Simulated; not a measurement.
# FeSnAg2S4, r2SCAN: a self-consistent calculation at fixed positions

Program: an electronic-structure code (development build), plane waves with its own PAW datasets. The cell is a slab in vacuum. It was generated, and needn't be a real material.

## Input

Lengths are in Å, energies in eV and positions fractional. Keys for the starting density, mixing and convergence are left out.

```yaml
crystal:
  lattice:
    - [5.750713, 0.0, 0.0]
    - [0.012266, 5.748576, 0.0]
    - [0.0, 0.0, 18.356357]
  atoms:
    - { symbol: Fe, position: [0.226729, 0.212157, 0.113174] }
    - { symbol: Sn, position: [0.723306, 0.693967, 0.116386] }
    - { symbol: Ag, position: [0.706476, 0.206635, 0.253329] }
    - { symbol: Ag, position: [0.229517, 0.685098, 0.266886] }
    - { symbol: S, position: [0.435106, 0.464882, 0.02062] }
    - { symbol: S, position: [0.947838, 0.467061, 0.20471] }
    - { symbol: S, position: [0.90867, 0.939876, 0.034548] }
    - { symbol: S, position: [0.474047, 0.941243, 0.189144] }
kpoints:
  mp_grid: { grid: [3, 3, 1], shift: [0.5, 0.5, 0.0] }
magnetization:
  spin_polarized: true
scf:
  occupations: { method: fermi_dirac }
hamiltonian:
  pseudopotentials: { kind: paw }
  xc: r2scan
basis:
  ecutwfc: 500
```

## Result

- Free energy: -29353.8558 eV per cell, -3669.2320 eV per atom (its zero depends on the PAW datasets)
- Energy extrapolated to zero smearing: -29353.8366 eV per cell
- Valence electrons: 92
- k-points at the start of the run: 5
- Spin: collinear
- Total spin moment of the cell: about 4.0 μB

Electrons near each atom are the smooth valence density's integral over a sphere (radii in Å: Fe 1.40, Sn 1.40, Ag 1.40, S 1.32). The spheres may overlap, only waves up to 11 Å⁻¹ are summed, and the values aren't ionic charges. The spin moments are the program's own, from other spheres that don't overlap.

| Atom | Electrons | Spin moment, μB |
|---|---|---|
| Fe 1 | 14.78 | 3.51 |
| Sn 2 | 12.26 | 0.00 |
| Ag 3 | 18.19 | 0.00 |
| Ag 4 | 18.02 | 0.00 |
| S 5 | 5.04 | 0.12 |
| S 6 | 5.54 | 0.01 |
| S 7 | 5.21 | 0.04 |
| S 8 | 5.47 | 0.02 |

Long-wave Fourier components of the smooth valence density, as its integral over the cell times exp(-iG·r), in electrons:

| h k l | d, Å | Re | Im |
|---|---|---|---|
| 0 0 1 | 18.356 | 35.4 | -69.8 |
| 0 0 2 | 9.178 | -30.2 | -33.9 |
| 0 0 3 | 6.119 | -7.87 | 11.8 |
| 1 0 0 | 5.751 | -2.82 | -1.59 |
| 0 1 0 | 5.749 | -3.20 | -2.17 |
| 1 0 1 | 5.488 | -1.84 | 2.04 |
| 1 0 -1 | 5.488 | -0.04 | -2.00 |
| 0 1 1 | 5.486 | -1.43 | -0.05 |
| 0 1 -1 | 5.486 | 2.01 | -5.11 |
| 1 0 2 | 4.873 | 2.22 | -0.55 |
| 1 0 -2 | 4.873 | 0.69 | -1.25 |
| 0 1 2 | 4.872 | -2.17 | -1.43 |
| 0 1 -2 | 4.872 | 6.64 | 2.16 |
| 0 0 4 | 4.589 | 15.4 | -11.3 |

This state isn't known to be the ground state.
